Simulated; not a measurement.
# Re2Ga2Si2, PBE: a self-consistent calculation at fixed positions

Program: an electronic-structure code (development build), plane waves with its own PAW datasets. The cell is strained, with displaced atoms. It was generated, and needn't be a real material.

## Input

Lengths are in Å, energies in eV and positions fractional. Keys for the starting density, mixing and convergence are left out.

```yaml
crystal:
  lattice:
    - [3.233626, -0.005572, -0.01252]
    - [-0.005572, 3.244545, 0.013745]
    - [-0.031568, 0.034658, 8.141097]
  atoms:
    - { symbol: Re, position: [0.786068, 0.818559, 0.737361] }
    - { symbol: Re, position: [0.250361, 0.234914, 0.265381] }
    - { symbol: Ga, position: [0.267644, 0.304081, 0.938107] }
    - { symbol: Ga, position: [0.722282, 0.684856, 0.080908] }
    - { symbol: Si, position: [0.791872, 0.804079, 0.392625] }
    - { symbol: Si, position: [0.250334, 0.221319, 0.564729] }
kpoints:
  mp_grid: { grid: [6, 6, 3], shift: [0.0, 0.0, 0.5] }
magnetization:
  spin_polarized: false
scf:
  occupations: { method: fermi_dirac }
  lower_state_search: "off"
hamiltonian:
  pseudopotentials: { kind: paw }
  xc: pbe
basis:
  ecutwfc: 420
```

## Result

- Free energy: -30573.6038 eV per cell, -5095.6006 eV per atom (its zero depends on the PAW datasets)
- Energy extrapolated to zero smearing: -30573.5881 eV per cell
- Valence electrons: 64
- k-points at the start of the run: 56
- Spin: not polarised

Electrons near each atom are the smooth valence density's integral over a sphere (radii in Å: Re 1.40, Ga 1.40, Si 1.40). The spheres may overlap, only waves up to 11 Å⁻¹ are summed, and the values aren't ionic charges.

| Atom | Electrons |
|---|---|
| Re 1 | 13.59 |
| Re 2 | 14.06 |
| Ga 3 | 12.46 |
| Ga 4 | 12.57 |
| Si 5 | 4.04 |
| Si 6 | 3.78 |

Long-wave Fourier components of the smooth valence density, as its integral over the cell times exp(-iG·r), in electrons:

| h k l | d, Å | Re | Im |
|---|---|---|---|
| 0 0 1 | 8.141 | 13.8 | -2.03 |
| 0 0 2 | 4.070 | -6.24 | -0.67 |
| 0 1 0 | 3.244 | -1.57 | -1.15 |
| 1 0 0 | 3.233 | -0.32 | -0.42 |
| 0 1 1 | 3.023 | -14.3 | 2.89 |
| 1 0 -1 | 3.013 | 4.74 | -2.28 |
| 0 1 -1 | 3.005 | 0.48 | -3.38 |
| 1 0 1 | 2.997 | -10.1 | 1.87 |
| 0 0 3 | 2.714 | 7.80 | -0.75 |
| 0 1 2 | 2.548 | 6.22 | -0.57 |
| 1 0 -2 | 2.541 | -16.9 | -2.16 |
| 0 1 -2 | 2.527 | -20.1 | -1.90 |
| 1 0 2 | 2.522 | 11.1 | -1.15 |
| 1 -1 0 | 2.294 | 27.0 | 0.52 |

This state isn't known to be the ground state.
